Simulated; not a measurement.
# YB2, HSE06: a self-consistent calculation at fixed positions

Program: an electronic-structure code (development build), plane waves with its own PAW datasets. The cell is strained, with displaced atoms. It was generated, and needn't be a real material.

## Input

Lengths are in Å, energies in eV and positions fractional. Keys for the starting density, mixing and convergence are left out.

```yaml
crystal:
  lattice:
    - [1.57214, 2.829898, -0.01833]
    - [-1.653947, 2.87713, 0.005306]
    - [-0.027551, -0.008765, 3.86429]
  atoms:
    - { symbol: "Y", position: [0.005046, 0.001697, 0.991338] }
    - { symbol: B, position: [0.316717, 0.354413, 0.509894] }
    - { symbol: B, position: [0.681967, 0.675769, 0.5098] }
kpoints:
  mp_grid: { grid: [4, 4, 3], shift: [0, 0, 0] }
magnetization:
  spin_polarized: false
scf:
  occupations: { method: fermi_dirac, width: 0.1298 }
hamiltonian:
  pseudopotentials: { kind: paw }
  xc: hse06
basis:
  ecutwfc: 420
```

## Result

The hybrid ran on the mesh above. Its free energy and density were then corrected to a 6×6×5 mesh, by adding the change that a PBE run showed between the two meshes.

- Free energy: -4164.9077 eV per cell, -1388.3026 eV per atom (its zero depends on the PAW datasets)
- Valence electrons: 17
- k-points at the start of the run: 26
- Spin: not polarised

Electrons near each atom are the smooth valence density's integral over a sphere (radii in Å: Y 1.40, B 1.15). The spheres may overlap, only waves up to 11 Å⁻¹ are summed, and the values aren't ionic charges.

| Atom | Electrons |
|---|---|
| Y 1 | 9.15 |
| B 2 | 3.04 |
| B 3 | 3.04 |

Long-wave Fourier components of the smooth valence density, as its integral over the cell times exp(-iG·r), in electrons:

| h k l | d, Å | Re | Im |
|---|---|---|---|
| 0 0 1 | 3.864 | 2.93 | 0.63 |
| 1 1 0 | 2.853 | 3.49 | -0.08 |
| 0 1 0 | 2.843 | 3.54 | 0.08 |
| 1 0 0 | 2.773 | 3.76 | -0.16 |
| 0 1 1 | 2.301 | 4.52 | 0.01 |
| 1 1 -1 | 2.300 | 4.55 | -0.37 |
| 1 1 1 | 2.290 | 4.51 | -0.11 |
| 0 1 -1 | 2.279 | 4.44 | -0.26 |
| 1 0 -1 | 2.269 | 4.18 | -0.25 |
| 1 0 1 | 2.237 | 4.08 | 0.03 |
| 0 0 2 | 1.932 | 3.33 | 0.17 |
| 1 2 0 | 1.659 | 2.01 | -0.14 |
| 2 1 0 | 1.618 | 1.74 | -0.13 |
| 1 -1 0 | 1.612 | 1.71 | -0.02 |

This state isn't known to be the ground state.
